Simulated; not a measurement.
# Pb2S2, BLYP with spin-orbit coupling: a self-consistent calculation at fixed positions

Program: an electronic-structure code (development build), plane waves with its own PAW datasets. The cell is strained, with displaced atoms. It was generated, and needn't be a real material.

## Input

Lengths are in Å, energies in eV and positions fractional. Keys for the starting density, mixing and convergence are left out.

```yaml
crystal:
  lattice:
    - [-5.84965, 2.908632, 2.985231]
    - [2.928836, 0.014736, 2.978517]
    - [2.974478, 3.038844, -0.030906]
  atoms:
    - { symbol: Pb, position: [0.98739, 0.957078, 0.997024] }
    - { symbol: Pb, position: [0.510538, 0.500945, 0.513099] }
    - { symbol: S, position: [0.247348, 0.729277, 0.73649] }
    - { symbol: S, position: [0.740918, 0.238896, 0.249558] }
kpoints:
  mp_grid: { grid: [3, 5, 5], shift: [0.5, 0.5, 0.0] }
magnetization:
  noncollinear: true
  spin_orbit: true
scf:
  occupations: { method: fermi_dirac }
hamiltonian:
  pseudopotentials: { kind: paw_fr }
  xc: blyp
basis:
  ecutwfc: 420
```

## Result

- Free energy: -25762.8447 eV per cell, -6440.7112 eV per atom (its zero depends on the PAW datasets)
- Energy extrapolated to zero smearing: -25762.8423 eV per cell
- Valence electrons: 40
- k-points at the start of the run: 38
- Spin: spinor wavefunctions, with every site's spin moment under 0.01 μB

Electrons near each atom are the smooth valence density's integral over a sphere (radii in Å: Pb 1.40, S 1.32). The spheres may overlap, only waves up to 11 Å⁻¹ are summed, and the values aren't ionic charges.

| Atom | Electrons |
|---|---|
| Pb 1 | 11.90 |
| Pb 2 | 11.91 |
| S 3 | 5.23 |
| S 4 | 5.29 |

Long-wave Fourier components of the smooth valence density, as its integral over the cell times exp(-iG·r), in electrons:

| h k l | d, Å | Re | Im |
|---|---|---|---|
| 1 0 0 | 6.798 | -0.22 | 1.70 |
| 0 0 1 | 3.652 | -0.27 | 0.87 |
| 0 1 0 | 3.599 | -0.53 | 2.33 |
| 1 -1 -1 | 3.568 | 0.44 | -2.05 |
| 1 0 -1 | 3.488 | 10.4 | 0.70 |
| 0 1 1 | 3.440 | 10.1 | 0.73 |
| 1 -1 0 | 3.417 | 10.2 | -1.69 |
| 2 0 0 | 3.399 | 10.2 | -0.26 |
| 1 0 1 | 3.002 | 20.2 | 0.07 |
| 1 1 0 | 2.988 | 19.7 | 2.73 |
| 2 -1 -1 | 2.938 | 19.7 | -1.63 |
| 2 0 -1 | 2.745 | 0.30 | 1.30 |
| 1 1 1 | 2.735 | -0.60 | 3.42 |
| 2 -1 0 | 2.698 | 0.31 | 0.10 |

This state isn't known to be the ground state.
